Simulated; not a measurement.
# CH3F, PBE: a self-consistent calculation at fixed positions

Program: an electronic-structure code (development build), plane waves with its own PAW datasets. The system is an isolated atom, molecule or cluster in a periodic box.

## Input

Lengths are in Å, energies in eV and positions fractional. Keys for the starting density, mixing and convergence are left out.

```yaml
crystal:
  lattice:
    - [12.793522, 0.0, 0.0]
    - [0.0, 12.71182, 0.0]
    - [0.0, 0.0, 12.927127]
  atoms:
    - { symbol: C, position: [0.495760659, 0.519595515, 0.522011334] }
    - { symbol: H, position: [0.486117339, 0.435901373, 0.504598873] }
    - { symbol: H, position: [0.433117616, 0.555689519, 0.556629656] }
    - { symbol: F, position: [0.51565854, 0.564098627, 0.428641234] }
    - { symbol: H, position: [0.566882384, 0.527459578, 0.571358766] }
kpoints:
  mp_grid: { grid: [1, 1, 1], shift: [0.0, 0.0, 0.0] }
magnetization:
  spin_polarized: false
scf:
  occupations: { method: fixed }
  lower_state_search: "off"
hamiltonian:
  pseudopotentials: { kind: paw }
  xc: pbe
basis:
  ecutwfc: 420
```

## Result

- Free energy: -1106.7835 eV per cell, -221.3567 eV per atom (its zero depends on the PAW datasets)
- Valence electrons: 14
- k-points at the start of the run: 1
- Spin: not polarised

Electrons near each atom are the smooth valence density's integral over a sphere (radii in Å: C 1.06, H 0.66, F 0.96). The spheres may overlap, only waves up to 11 Å⁻¹ are summed, and the values aren't ionic charges.

| Atom | Electrons |
|---|---|
| C 1 | 4.95 |
| H 2 | 0.88 |
| H 3 | 0.97 |
| F 4 | 6.85 |
| H 5 | 0.86 |

Long-wave Fourier components of the smooth valence density, as its integral over the cell times exp(-iG·r), in electrons:

| h k l | d, Å | Re | Im |
|---|---|---|---|
| 0 0 1 | 12.927 | -12.8 | -1.79 |
| 1 0 0 | 12.793 | -13.5 | 0.52 |
| 0 1 0 | 12.712 | -13.0 | 3.35 |
| 1 0 1 | 9.093 | 12.6 | 1.39 |
| 1 0 -1 | 9.093 | 12.1 | -2.25 |
| 0 1 1 | 9.064 | 12.8 | -1.42 |
| 0 1 -1 | 9.064 | 10.9 | -4.54 |
| 1 1 0 | 9.017 | 12.2 | -3.72 |
| 1 -1 0 | 9.017 | 12.7 | 2.76 |
| 1 1 1 | 7.396 | -12.4 | 1.82 |
| 1 1 -1 | 7.396 | -10.0 | 4.73 |
| 1 -1 1 | 7.396 | -10.9 | -4.20 |
| 1 -1 -1 | 7.396 | -12.3 | -0.77 |
| 0 0 2 | 6.464 | 9.61 | 3.01 |

This state isn't known to be the ground state.
